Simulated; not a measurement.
# N4Pt2Ir, PBE: a self-consistent calculation at fixed positions

Program: an electronic-structure code (development build), plane waves with its own PAW datasets. The cell is a crystal's, with a point defect. It was generated, and needn't be a real material.

## Input

Lengths are in Å, energies in eV and positions fractional. Keys for the starting density, mixing and convergence are left out.

```yaml
crystal:
  lattice:
    - [3.329175, 0.016161, 0.01298]
    - [-1.650592, 2.906495, 0.028842]
    - [0.034837, 0.109496, 9.040504]
  atoms:
    - { symbol: "N", position: [0.330701, 0.68161, 0.375688] }
    - { symbol: "N", position: [0.635764, 0.330039, 0.862896] }
    - { symbol: "N", position: [0.999737, 0.968239, 0.618918] }
    - { symbol: "N", position: [0.975078, 0.945974, 0.115708] }
    - { symbol: Pt, position: [0.345242, 0.68522, 0.990537] }
    - { symbol: Pt, position: [0.630332, 0.343573, 0.48781] }
    - { symbol: Ir, position: [0.712299, 0.348547, 0.203156] }
kpoints:
  mp_grid: { grid: [6, 6, 2], shift: [0.0, 0.0, 0.5] }
magnetization:
  spin_polarized: false
scf:
  occupations: { method: cold, width: 0.0143 }
  lower_state_search: "off"
hamiltonian:
  pseudopotentials: { kind: paw }
  xc: pbe
total_charge: 1
basis:
  ecutwfc: 420
```

## Result

- Free energy: -38519.4783 eV per cell, -5502.7826 eV per atom (its zero depends on the PAW datasets)
- Energy extrapolated to zero smearing: -38519.4783 eV per cell
- Valence electrons: 72
- k-points at the start of the run: 36
- Spin: not polarised

Electrons near each atom are the smooth valence density's integral over a sphere (radii in Å: N 1.02, Pt 1.40, Ir 1.40). The spheres may overlap, only waves up to 11 Å⁻¹ are summed, and the values aren't ionic charges.

| Atom | Electrons |
|---|---|
| N 1 | 4.62 |
| N 2 | 4.33 |
| N 3 | 4.33 |
| N 4 | 4.96 |
| Pt 5 | 16.96 |
| Pt 6 | 16.87 |
| Ir 7 | 16.11 |

Long-wave Fourier components of the smooth valence density, as its integral over the cell times exp(-iG·r), in electrons:

| h k l | d, Å | Re | Im |
|---|---|---|---|
| 0 0 1 | 9.038 | 4.37 | -15.0 |
| 0 0 2 | 4.519 | 17.0 | -3.44 |
| 0 0 3 | 3.013 | -7.77 | 4.71 |
| 0 1 0 | 2.914 | -12.2 | -5.00 |
| 1 0 0 | 2.902 | -12.4 | 8.26 |
| 1 -1 0 | 2.879 | -10.8 | -9.94 |
| 0 1 1 | 2.793 | -4.10 | 17.1 |
| 1 0 1 | 2.779 | 6.57 | -7.32 |
| 0 1 -1 | 2.754 | 3.97 | 6.61 |
| 1 0 -1 | 2.749 | -5.78 | -10.8 |
| 1 -1 -1 | 2.747 | -0.17 | 6.31 |
| 1 -1 1 | 2.739 | -7.91 | 18.2 |
| 0 1 2 | 2.476 | -5.79 | 0.67 |
| 1 0 2 | 2.463 | -3.56 | -16.2 |

This state isn't known to be the ground state.
